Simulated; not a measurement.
# H4OIK3, r2SCAN: a self-consistent calculation at fixed positions

Program: an electronic-structure code (development build), plane waves with its own PAW datasets. The cell is a stack of two films. It was generated, and needn't be a real material.

## Input

Lengths are in Å, energies in eV and positions fractional. Keys for the starting density, mixing and convergence are left out.

```yaml
crystal:
  lattice:
    - [5.144632, -0.010809, -0.000997]
    - [0.010809, -5.148077, 0.023815]
    - [-0.002164, -0.051667, 11.166857]
  atoms:
    - { symbol: H, position: [0.255803, 0.975505, 0.115695] }
    - { symbol: H, position: [0.260199, 0.51445, 0.333593] }
    - { symbol: H, position: [0.749619, 0.499256, 0.089987] }
    - { symbol: H, position: [0.793812, 4.3e-05, 0.330119] }
    - { symbol: O, position: [0.416596, 0.327755, 0.599376] }
    - { symbol: I, position: [0.832326, 0.838636, 0.846107] }
    - { symbol: K, position: [0.808154, 0.466301, 0.61522] }
    - { symbol: K, position: [0.353393, 0.405523, 0.830594] }
    - { symbol: K, position: [0.328444, 0.861781, 0.621848] }
kpoints:
  mp_grid: { grid: [4, 4, 2], shift: [0.0, 0.0, 0.0] }
magnetization:
  spin_polarized: false
scf:
  occupations: { method: fermi_dirac }
  lower_state_search: "off"
hamiltonian:
  pseudopotentials: { kind: paw }
  xc: r2scan
basis:
  ecutwfc: 500
```

## Result

- Free energy: -12778.6857 eV per cell, -1419.8540 eV per atom (its zero depends on the PAW datasets)
- Energy extrapolated to zero smearing: -12778.5155 eV per cell
- Valence electrons: 54
- k-points at the start of the run: 20
- Spin: not polarised

Electrons near each atom are the smooth valence density's integral over a sphere (radii in Å: H 0.66, O 0.95, I 1.40, K 1.40). The spheres may overlap, only waves up to 11 Å⁻¹ are summed, and the values aren't ionic charges.

| Atom | Electrons |
|---|---|
| H 1 | 0.42 |
| H 2 | 0.41 |
| H 3 | 0.43 |
| H 4 | 0.42 |
| O 5 | 5.53 |
| I 6 | 15.14 |
| K 7 | 8.01 |
| K 8 | 7.85 |
| K 9 | 7.88 |

Long-wave Fourier components of the smooth valence density, as its integral over the cell times exp(-iG·r), in electrons:

| h k l | d, Å | Re | Im |
|---|---|---|---|
| 0 0 1 | 11.166 | -3.33 | 32.7 |
| 0 0 2 | 5.583 | -6.55 | -0.59 |
| 0 1 0 | 5.148 | -3.47 | 6.97 |
| 1 0 0 | 5.145 | -2.98 | 4.10 |
| 0 1 1 | 4.691 | -0.48 | 4.16 |
| 1 0 -1 | 4.673 | 9.72 | 7.78 |
| 1 0 1 | 4.672 | 2.73 | 4.47 |
| 0 1 -1 | 4.659 | 11.0 | 8.31 |
| 0 1 2 | 3.802 | -9.06 | 2.60 |
| 1 0 -2 | 3.784 | 6.41 | -9.11 |
| 1 0 2 | 3.783 | -9.66 | 6.27 |
| 0 1 -2 | 3.767 | 6.46 | -9.49 |
| 0 0 3 | 3.722 | -7.62 | 15.4 |
| 1 1 0 | 3.647 | -3.88 | 10.1 |

This state isn't known to be the ground state.
